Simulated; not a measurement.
# RuF6, LDA with spin-orbit coupling: a self-consistent calculation at fixed positions

Program: an electronic-structure code (development build), plane waves with its own PAW datasets. The cell is a crystal's, with a point defect. It was generated, and needn't be a real material. It carries a charge of -1 e.

## Input

Lengths are in Å, energies in eV and positions fractional. Keys for the starting density, mixing and convergence are left out.

```yaml
crystal:
  lattice:
    - [0.046005, -2.816664, 4.074315]
    - [2.232427, -1.654469, -4.066219]
    - [3.133398, 1.635375, 4.113822]
  atoms:
    - { symbol: Ru, position: [0.962932, 0.992617, 0.02343], spin: 2, spin_axis: [0.57773, 0.30153, 0.75849] }
    - { symbol: F, position: [0.439031, 0.881093, 0.720751] }
    - { symbol: F, position: [0.099193, 0.266178, 0.780402] }
    - { symbol: F, position: [0.753914, 0.594406, 0.731824] }
    - { symbol: F, position: [0.610286, 0.069208, 0.201506] }
    - { symbol: F, position: [0.920532, 0.764389, 0.269491] }
    - { symbol: F, position: [0.312801, 0.395257, 0.253396] }
kpoints:
  mp_grid: { grid: [4, 5, 4], shift: [0.0, 0.5, 0.0] }
magnetization:
  noncollinear: true
  spin_orbit: true
scf:
  occupations: { method: methfessel_paxton, width: 0.0154 }
hamiltonian:
  pseudopotentials: { kind: paw_fr }
  xc: lda
total_charge: -1
basis:
  ecutwfc: 420
```

## Result

- Free energy: -10511.0629 eV per cell, -1501.5804 eV per atom (its zero depends on the PAW datasets)
- Energy extrapolated to zero smearing: -10511.0629 eV per cell
- Valence electrons: 59
- k-points at the start of the run: 80
- Spin: spinor wavefunctions
- Total spin moment of the cell: about (2.6, 1.3, -0.5) μB

Electrons near each atom are the smooth valence density's integral over a sphere (radii in Å: Ru 1.40, F 0.96). The spheres may overlap, only waves up to 11 Å⁻¹ are summed, and the values aren't ionic charges. The spin moments are the program's own, under a smooth weight round each atom that overlaps its neighbours', so an atom can show some of a neighbour's spin and they needn't add up to the total.

| Atom | Electrons | Spin moment (x, y, z), μB |
|---|---|---|
| Ru 1 | 15.55 | 1.52, 0.74, -0.30 |
| F 2 | 6.56 | 0.12, 0.06, -0.02 |
| F 3 | 6.59 | 0.22, 0.11, -0.04 |
| F 4 | 6.58 | 0.21, 0.10, -0.04 |
| F 5 | 6.77 | 0.42, 0.20, -0.08 |
| F 6 | 6.59 | 0.23, 0.11, -0.05 |
| F 7 | 6.55 | 0.12, 0.07, -0.03 |

Long-wave Fourier components of the smooth valence density, as the integral over the cell of the density times exp(-iG·r), in electrons:

| h k l | d, Å | Re | Im |
|---|---|---|---|
| 0 0 1 | 4.578 | 12.3 | -1.56 |
| 1 0 0 | 4.135 | 8.96 | 3.99 |
| 0 1 0 | 4.092 | 11.5 | 1.85 |
| 1 -1 1 | 4.081 | 7.67 | 0.08 |
| 0 1 -1 | 3.678 | 13.5 | 0.48 |
| 1 0 1 | 3.664 | 11.3 | 1.75 |
| 1 -1 0 | 3.591 | 13.8 | 3.78 |
| 1 0 -1 | 2.693 | 7.25 | 2.44 |
| 1 -1 2 | 2.692 | 4.34 | 3.73 |
| 0 1 1 | 2.664 | 7.99 | -5.72 |
| 1 1 0 | 2.509 | -5.75 | 3.72 |
| 2 -1 1 | 2.476 | -7.89 | 6.99 |
| 1 -2 1 | 2.462 | -4.20 | 1.57 |
| 0 1 -2 | 2.334 | 6.22 | 4.13 |

This state isn't known to be the ground state.
